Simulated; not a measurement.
# Au6Sn2Cu4, r2SCAN with spin-orbit coupling: a self-consistent calculation at fixed positions

Program: an electronic-structure code (development build), plane waves with its own PAW datasets. The cell is a known structure type with other elements put in, then strained and with its atoms displaced. It was generated, and needn't be a real material.

## Input

Lengths are in Å, energies in eV and positions fractional. Keys for the starting density, mixing and convergence are left out.

```yaml
crystal:
  lattice:
    - [3.381389, 5.719567, -0.000742]
    - [3.416783, -5.740032, 0.072508]
    - [2.160041, 0.03317, -6.181319]
  atoms:
    - { symbol: Au, position: [0.766977, 0.24513, 0.012268] }
    - { symbol: Au, position: [0.255487, 0.765447, 0.509156] }
    - { symbol: Sn, position: [0.453089, 0.273287, 0.895131] }
    - { symbol: Sn, position: [0.278683, 0.458046, 0.394846] }
    - { symbol: Au, position: [0.049911, 0.894087, 0.019192] }
    - { symbol: Au, position: [0.906026, 0.056655, 0.512194] }
    - { symbol: Cu, position: [0.781473, 0.94724, 0.881261] }
    - { symbol: Cu, position: [0.944551, 0.779382, 0.382708] }
    - { symbol: Cu, position: [0.632149, 0.118736, 0.378865] }
    - { symbol: Cu, position: [0.114752, 0.621429, 0.890691] }
    - { symbol: Au, position: [0.404857, 0.587856, 0.001086] }
    - { symbol: Au, position: [0.592929, 0.41109, 0.497114] }
kpoints:
  mp_grid: { grid: [3, 3, 3], shift: [0.5, 0.5, 0.0] }
magnetization:
  noncollinear: true
  spin_orbit: true
scf:
  occupations: { method: gaussian, width: 0.2147 }
hamiltonian:
  pseudopotentials: { kind: paw_fr }
  xc: r2scan
basis:
  ecutwfc: 500
```

## Result

- Free energy: -117397.2283 eV per cell, -9783.1024 eV per atom (its zero depends on the PAW datasets)
- Energy extrapolated to zero smearing: -117397.1855 eV per cell
- Valence electrons: 218
- k-points at the start of the run: 14
- Spin: spinor wavefunctions, with every site's spin moment under 0.01 μB

Electrons near each atom are the smooth valence density's integral over a sphere (radii in Å: Au 1.40, Sn 1.40, Cu 1.40). The spheres may overlap, only waves up to 11 Å⁻¹ are summed, and the values aren't ionic charges.

| Atom | Electrons |
|---|---|
| Au 1 | 18.17 |
| Au 2 | 18.14 |
| Sn 3 | 12.63 |
| Sn 4 | 12.73 |
| Au 5 | 18.15 |
| Au 6 | 18.15 |
| Cu 7 | 19.17 |
| Cu 8 | 19.23 |
| Cu 9 | 19.14 |
| Cu 10 | 19.14 |
| Au 11 | 18.20 |
| Au 12 | 18.19 |

Long-wave Fourier components of the smooth valence density, as its integral over the cell times exp(-iG·r), in electrons:

| h k l | d, Å | Re | Im |
|---|---|---|---|
| 0 0 1 | 6.203 | 0.68 | -2.37 |
| 1 -1 0 | 5.729 | -7.55 | 1.73 |
| 0 1 0 | 5.639 | 9.50 | 12.8 |
| 1 0 0 | 5.591 | 11.1 | 13.4 |
| 1 0 1 | 4.903 | 10.8 | -1.90 |
| 0 1 1 | 4.892 | -9.04 | 1.13 |
| 1 -1 1 | 4.236 | -10.0 | 11.0 |
| 1 -1 -1 | 4.183 | 7.34 | 9.66 |
| 0 1 -1 | 3.699 | -1.65 | 5.60 |
| 1 0 -1 | 3.667 | 1.42 | -5.70 |
| 1 1 1 | 3.326 | -0.50 | 1.62 |
| 1 -2 0 | 3.300 | 1.84 | -0.67 |
| 2 -1 0 | 3.271 | 3.72 | 0.19 |
| 1 1 0 | 3.220 | 65.5 | 81.6 |

This state isn't known to be the ground state.
